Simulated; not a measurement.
# Os2Si2La, r2SCAN: a self-consistent calculation at fixed positions

Program: an electronic-structure code (development build), plane waves with its own PAW datasets. The cell is disordered. It was generated, and needn't be a real material.

## Input

Lengths are in Å, energies in eV and positions fractional. Keys for the starting density, mixing and convergence are left out.

```yaml
crystal:
  lattice:
    - [4.548935, -0.947502, -0.202351]
    - [0.036489, 4.575541, -0.767504]
    - [0.460722, 0.291204, 4.758522]
  atoms:
    - { symbol: Os, position: [0.317919, 0.999379, 0.268425] }
    - { symbol: Os, position: [0.077275, 0.471269, 0.415963] }
    - { symbol: Si, position: [0.012239, 0.402763, 0.91087] }
    - { symbol: Si, position: [0.598718, 0.496697, 0.208686] }
    - { symbol: La, position: [0.668216, 0.839292, 0.740929] }
kpoints:
  mp_grid: { grid: [4, 4, 4], shift: [0.0, 0.0, 0.5] }
magnetization:
  spin_polarized: false
scf:
  occupations: { method: fermi_dirac, width: 0.0104 }
  lower_state_search: "off"
hamiltonian:
  pseudopotentials: { kind: paw }
  xc: r2scan
basis:
  ecutwfc: 500
```

## Result

- Free energy: -30336.6972 eV per cell, -6067.3394 eV per atom (its zero depends on the PAW datasets)
- Energy extrapolated to zero smearing: -30336.6967 eV per cell
- Valence electrons: 51
- k-points at the start of the run: 32
- Spin: not polarised

Electrons near each atom are the smooth valence density's integral over a sphere (radii in Å: Os 1.40, Si 1.40, La 1.40). The spheres may overlap, only waves up to 11 Å⁻¹ are summed, and the values aren't ionic charges.

| Atom | Electrons |
|---|---|
| Os 1 | 14.74 |
| Os 2 | 15.03 |
| Si 3 | 3.56 |
| Si 4 | 3.71 |
| La 5 | 8.36 |

Long-wave Fourier components of the smooth valence density, as its integral over the cell times exp(-iG·r), in electrons:

| h k l | d, Å | Re | Im |
|---|---|---|---|
| 0 0 1 | 4.763 | -10.1 | -12.9 |
| 1 0 0 | 4.569 | 2.84 | -9.91 |
| 0 1 0 | 4.537 | -0.33 | 2.21 |
| 1 -1 0 | 3.562 | -10.3 | 1.44 |
| 0 1 -1 | 3.459 | 10.8 | 2.40 |
| 1 0 1 | 3.330 | -20.8 | 4.24 |
| 1 0 -1 | 3.265 | 8.21 | 5.73 |
| 0 1 1 | 3.135 | 1.62 | -1.20 |
| 1 -1 1 | 2.988 | -3.76 | 4.31 |
| 1 1 0 | 2.960 | -16.3 | -6.47 |
| 1 -1 -1 | 2.734 | 13.9 | -10.7 |
| 1 1 -1 | 2.574 | 12.5 | -4.71 |
| 1 1 1 | 2.458 | 0.59 | 1.69 |
| 0 0 2 | 2.381 | -5.84 | 7.23 |

This state isn't known to be the ground state.
